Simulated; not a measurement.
# Se8Ga4Cd2, r2SCAN: a self-consistent calculation at fixed positions

Program: an electronic-structure code (development build), plane waves with its own PAW datasets. The cell is strained, with displaced atoms. It was generated, and needn't be a real material.

## Input

Lengths are in Å, energies in eV and positions fractional. Keys for the starting density, mixing and convergence are left out.

```yaml
crystal:
  lattice:
    - [-2.859097, 2.891215, 5.380024]
    - [5.762195, 0.014705, 0.01568]
    - [2.888507, 8.603676, -5.326833]
  atoms:
    - { symbol: Se, position: [0.331516, 0.413788, 0.051202] }
    - { symbol: Se, position: [0.826673, 0.360603, 0.542665] }
    - { symbol: Se, position: [0.196812, 0.12002, 0.449397] }
    - { symbol: Se, position: [0.692406, 0.156546, 0.925277] }
    - { symbol: Se, position: [0.067063, 0.878669, 0.799634] }
    - { symbol: Se, position: [0.575528, 0.865962, 0.301935] }
    - { symbol: Se, position: [0.419568, 0.606158, 0.699846] }
    - { symbol: Se, position: [0.925043, 0.588681, 0.185041] }
    - { symbol: Ga, position: [0.143097, 0.235011, 0.64388] }
    - { symbol: Ga, position: [0.622363, 0.251836, 0.142505] }
    - { symbol: Ga, position: [0.213108, 0.480628, 0.244673] }
    - { symbol: Ga, position: [0.765298, 0.50665, 0.75948] }
    - { symbol: Cd, position: [0.009555, 0.009247, 0.998945] }
    - { symbol: Cd, position: [0.500773, 0.992478, 0.506335] }
kpoints:
  mp_grid: { grid: [3, 4, 2], shift: [0.5, 0.0, 0.5] }
magnetization:
  spin_polarized: false
scf:
  occupations: { method: fermi_dirac }
  lower_state_search: "off"
hamiltonian:
  pseudopotentials: { kind: paw }
  xc: r2scan
basis:
  ecutwfc: 500
```

## Result

- Free energy: -75530.3057 eV per cell, -5395.0218 eV per atom (its zero depends on the PAW datasets)
- Energy extrapolated to zero smearing: -75530.3057 eV per cell
- Valence electrons: 220
- k-points at the start of the run: 12
- Spin: not polarised

Electrons near each atom are the smooth valence density's integral over a sphere (radii in Å: Se 1.40, Ga 1.40, Cd 1.40). The spheres may overlap, only waves up to 11 Å⁻¹ are summed, and the values aren't ionic charges.

| Atom | Electrons |
|---|---|
| Se 1 | 15.10 |
| Se 2 | 15.11 |
| Se 3 | 15.18 |
| Se 4 | 15.21 |
| Se 5 | 15.33 |
| Se 6 | 15.09 |
| Se 7 | 15.18 |
| Se 8 | 15.36 |
| Ga 9 | 12.39 |
| Ga 10 | 12.23 |
| Ga 11 | 12.09 |
| Ga 12 | 12.13 |
| Cd 13 | 18.85 |
| Cd 14 | 19.02 |

Long-wave Fourier components of the smooth valence density, as the integral over the cell of the density times exp(-iG·r), in electrons:

| h k l | d, Å | Re | Im |
|---|---|---|---|
| 0 0 1 | 10.098 | 1.15 | 2.91 |
| 1 0 0 | 6.106 | 2.38 | -1.37 |
| 1 0 -1 | 5.374 | 22.9 | 0.22 |
| 0 1 0 | 5.090 | 6.58 | -26.1 |
| 1 0 1 | 5.088 | 17.6 | 21.4 |
| 1 -1 -1 | 5.067 | 10.1 | -24.4 |
| 0 0 2 | 5.049 | 6.44 | -19.7 |
| 0 1 1 | 5.029 | -8.02 | 4.72 |
| 1 -1 0 | 4.999 | -2.91 | 0.88 |
| 0 1 -1 | 4.178 | -8.10 | -4.15 |
| 1 -1 -2 | 4.170 | -1.93 | -0.66 |
| 0 1 2 | 4.080 | 32.0 | -3.51 |
| 1 -1 1 | 4.059 | 32.0 | 6.67 |
| 1 0 -2 | 4.015 | 4.41 | -2.09 |

This state isn't known to be the ground state.
